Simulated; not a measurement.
# Cr2O2S4Nd2, r2SCAN: a self-consistent calculation at fixed positions

Program: an electronic-structure code (development build), plane waves with its own PAW datasets. The cell matches entry 1530999 of the Crystallography Open Database, at 1.045 times its volume per atom.

## Input

Lengths are in Å, energies in eV and positions fractional. Keys for the starting density, mixing and convergence are left out.

```yaml
crystal:
  lattice:
    - [0.0, 0.0, 3.723737]
    - [0.027943, -8.005476, 0.0]
    - [5.79868, 0.0, 1.861868]
  atoms:
    - { symbol: Cr, position: [0.5, 0.5, 0.0] }
    - { symbol: Cr, position: [0.0, 0.0, 0.0] }
    - { symbol: O, position: [0.834, 0.939, 0.332] }
    - { symbol: O, position: [0.166, 0.061, 0.668] }
    - { symbol: S, position: [0.5444, 0.8014, 0.9112] }
    - { symbol: S, position: [0.4556, 0.1986, 0.0888] }
    - { symbol: Nd, position: [0.26579, 0.79306, 0.46842] }
    - { symbol: Nd, position: [0.73421, 0.20694, 0.53158] }
    - { symbol: S, position: [0.8634, 0.5303, 0.2732] }
    - { symbol: S, position: [0.1366, 0.4697, 0.7268] }
kpoints:
  mp_grid: { grid: [5, 3, 3], shift: [0.0, 0.5, 0.0] }
magnetization:
  spin_polarized: false
scf:
  occupations: { method: fermi_dirac, width: 0.1291 }
  lower_state_search: standard
hamiltonian:
  pseudopotentials: { kind: paw }
  xc: r2scan
basis:
  ecutwfc: 500
```

## Result

- Free energy: -26223.6045 eV per cell, -2622.3604 eV per atom (its zero depends on the PAW datasets)
- Energy extrapolated to zero smearing: -26222.8208 eV per cell
- Valence electrons: 92
- k-points at the start of the run: 23
- Spin: not polarised

Electrons near each atom are the smooth valence density's integral over a sphere (radii in Å: Cr 1.40, O 0.95, S 1.32, Nd 1.40). The spheres may overlap, only waves up to 11 Å⁻¹ are summed, and the values aren't ionic charges.

| Atom | Electrons |
|---|---|
| Cr 1 | 13.25 |
| Cr 2 | 13.46 |
| O 3 | 5.73 |
| O 4 | 5.73 |
| S 5 | 5.38 |
| S 6 | 5.38 |
| Nd 7 | 11.46 |
| Nd 8 | 11.46 |
| S 9 | 5.38 |
| S 10 | 5.38 |

Long-wave Fourier components of the smooth valence density, as its integral over the cell times exp(-iG·r), in electrons:

| h k l | d, Å | Re | Im |
|---|---|---|---|
| 0 1 0 | 8.005 | 10.1 | 0.00 |
| 0 0 1 | 5.799 | 4.42 | 0.00 |
| 0 1 1 | 4.704 | -1.98 | 0.00 |
| 0 1 -1 | 4.688 | -11.0 | 0.00 |
| 0 2 0 | 4.003 | 15.2 | 0.00 |
| 1 0 0 | 3.546 | 1.39 | 0.00 |
| 1 0 1 | 3.546 | 1.39 | 0.00 |
| 0 2 1 | 3.300 | 26.5 | 0.00 |
| 0 2 -1 | 3.289 | 20.5 | 0.00 |
| 1 -1 0 | 3.243 | 9.66 | 0.00 |
| 1 1 1 | 3.243 | 9.66 | 0.00 |
| 1 -1 1 | 3.240 | 26.0 | 0.00 |
| 1 1 0 | 3.240 | 26.0 | 0.00 |
| 0 0 2 | 2.899 | 22.7 | 0.00 |

This state isn't known to be the ground state.
